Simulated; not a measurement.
# Rb2Na2S2, r2SCANh: a self-consistent calculation at fixed positions

Program: an electronic-structure code (development build), plane waves with its own PAW datasets. The cell is strained, with displaced atoms. It was generated, and needn't be a real material.

## Input

Lengths are in Å, energies in eV and positions fractional. Keys for the starting density, mixing and convergence are left out.

```yaml
crystal:
  lattice:
    - [4.736059, -0.082312, 0.008849]
    - [-0.082312, 4.790659, -0.117785]
    - [0.014244, -0.189595, 7.671428]
  atoms:
    - { symbol: Rb, position: [0.997778, 0.497323, 0.656928] }
    - { symbol: Rb, position: [0.452007, 0.994274, 0.345991] }
    - { symbol: Na, position: [0.009372, 0.98764, 0.975008] }
    - { symbol: Na, position: [0.435048, 0.47871, 0.979863] }
    - { symbol: S, position: [0.013461, 0.432346, 0.223897] }
    - { symbol: S, position: [0.502371, 0.963599, 0.822966] }
kpoints:
  mp_grid: { grid: [2, 2, 1], shift: [0, 0, 0] }
magnetization:
  spin_polarized: false
scf:
  occupations: { method: fermi_dirac }
hamiltonian:
  pseudopotentials: { kind: paw }
  xc: r2scanh
basis:
  ecutwfc: 500
```

## Result

The hybrid ran on the mesh above. Its free energy and density were then corrected to a 4×4×3 mesh, by adding the change that an r2SCAN run showed between the two meshes.

- Free energy: -11351.4272 eV per cell, -1891.9045 eV per atom (its zero depends on the PAW datasets)
- Valence electrons: 48
- k-points at the start of the run: 4
- Spin: not polarised

Electrons near each atom are the smooth valence density's integral over a sphere (radii in Å: Rb 1.40, Na 1.40, S 1.32). The spheres may overlap, only waves up to 11 Å⁻¹ are summed, and the values aren't ionic charges.

| Atom | Electrons |
|---|---|
| Rb 1 | 7.47 |
| Rb 2 | 7.47 |
| Na 3 | 8.37 |
| Na 4 | 8.35 |
| S 5 | 5.27 |
| S 6 | 5.33 |

Long-wave Fourier components of the smooth valence density, as the integral over the cell of the density times exp(-iG·r), in electrons:

| h k l | d, Å | Re | Im |
|---|---|---|---|
| 0 0 1 | 7.664 | 11.4 | 1.83 |
| 0 1 0 | 4.784 | 0.36 | -1.18 |
| 1 0 0 | 4.734 | 0.85 | -5.60 |
| 0 1 -1 | 4.151 | 3.40 | 1.45 |
| 1 0 1 | 4.032 | -2.03 | -0.76 |
| 1 0 -1 | 4.023 | 0.77 | -4.14 |
| 0 1 1 | 3.972 | -1.14 | -2.17 |
| 0 0 2 | 3.832 | 3.80 | 5.99 |
| 1 -1 0 | 3.425 | -2.07 | 2.15 |
| 1 1 0 | 3.308 | -2.37 | 0.26 |
| 1 -1 1 | 3.171 | 16.2 | 3.75 |
| 1 -1 -1 | 3.084 | 16.5 | 0.43 |
| 1 1 -1 | 3.074 | 17.3 | 2.38 |
| 0 1 -2 | 3.065 | 1.88 | -11.1 |

This state isn't known to be the ground state.
